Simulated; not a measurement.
# Ti8Fe8, PBE: a self-consistent calculation at fixed positions

Program: an electronic-structure code (development build), plane waves with its own PAW datasets. The cell is strained, with displaced atoms. It was generated, and needn't be a real material.

## Input

Lengths are in Å, energies in eV and positions fractional. Keys for the starting density, mixing and convergence are left out.

```yaml
crystal:
  lattice:
    - [5.898735, 0.021377, -0.073904]
    - [-0.015574, 5.865727, 2.755326]
    - [-0.073904, -0.129944, 5.77054]
  atoms:
    - { symbol: Ti, position: [0.223528, 0.245183, 0.113779] }
    - { symbol: Ti, position: [0.25198, 0.237168, 0.646844] }
    - { symbol: Ti, position: [0.258452, 0.73851, 0.377839] }
    - { symbol: Ti, position: [0.259528, 0.757078, 0.839729] }
    - { symbol: Ti, position: [0.743178, 0.255848, 0.118603] }
    - { symbol: Ti, position: [0.756282, 0.256061, 0.61063] }
    - { symbol: Ti, position: [0.741164, 0.733978, 0.374436] }
    - { symbol: Ti, position: [0.722349, 0.746353, 0.865853] }
    - { symbol: Fe, position: [0.987665, 0.0198, 0.000239] }
    - { symbol: Fe, position: [0.999588, 0.00367, 0.504658] }
    - { symbol: Fe, position: [0.981707, 0.503861, 0.266264] }
    - { symbol: Fe, position: [0.007577, 0.485945, 0.747407] }
    - { symbol: Fe, position: [0.496874, 0.008141, 0.996436] }
    - { symbol: Fe, position: [0.510037, 0.98155, 0.52556] }
    - { symbol: Fe, position: [0.482111, 0.487401, 0.25844] }
    - { symbol: Fe, position: [0.505988, 0.506617, 0.765219] }
kpoints:
  mp_grid: { grid: [3, 3, 4], shift: [0.5, 0.5, 0.0] }
magnetization:
  spin_polarized: false
scf:
  occupations: { method: fermi_dirac }
  lower_state_search: "off"
hamiltonian:
  pseudopotentials: { kind: paw }
  xc: pbe
basis:
  ecutwfc: 420
```

## Result

- Free energy: -55846.2348 eV per cell, -3490.3897 eV per atom (its zero depends on the PAW datasets)
- Energy extrapolated to zero smearing: -55846.1278 eV per cell
- Valence electrons: 224
- k-points at the start of the run: 19
- Spin: not polarised

Electrons near each atom are the smooth valence density's integral over a sphere (radii in Å: Ti 1.40, Fe 1.40). The spheres may overlap, only waves up to 11 Å⁻¹ are summed, and the values aren't ionic charges.

| Atom | Electrons |
|---|---|
| Ti 1 | 11.42 |
| Ti 2 | 11.44 |
| Ti 3 | 11.32 |
| Ti 4 | 11.42 |
| Ti 5 | 11.40 |
| Ti 6 | 11.46 |
| Ti 7 | 11.38 |
| Ti 8 | 11.48 |
| Fe 9 | 16.13 |
| Fe 10 | 16.07 |
| Fe 11 | 16.11 |
| Fe 12 | 16.20 |
| Fe 13 | 16.12 |
| Fe 14 | 16.24 |
| Fe 15 | 16.10 |
| Fe 16 | 16.30 |

Long-wave Fourier components of the smooth valence density, as its integral over the cell times exp(-iG·r), in electrons:

| h k l | d, Å | Re | Im |
|---|---|---|---|
| 0 1 0 | 5.926 | -1.30 | -2.74 |
| 1 0 0 | 5.897 | -1.99 | 1.68 |
| 0 0 1 | 5.277 | -1.96 | 5.97 |
| 0 1 1 | 5.096 | 1.05 | -2.22 |
| 1 1 0 | 4.194 | 0.18 | -8.54 |
| 1 -1 0 | 4.167 | 0.09 | 6.86 |
| 1 0 -1 | 3.984 | -5.15 | 2.99 |
| 1 -1 -1 | 3.894 | 7.53 | 2.15 |
| 1 0 1 | 3.883 | 0.46 | -3.83 |
| 1 1 1 | 3.819 | 3.17 | -3.14 |
| 0 1 -1 | 3.328 | 2.95 | -9.94 |
| 0 2 1 | 3.194 | -1.94 | -4.08 |
| 0 2 0 | 2.963 | 32.7 | -2.32 |
| 2 0 0 | 2.949 | 33.4 | 0.14 |

This state isn't known to be the ground state.
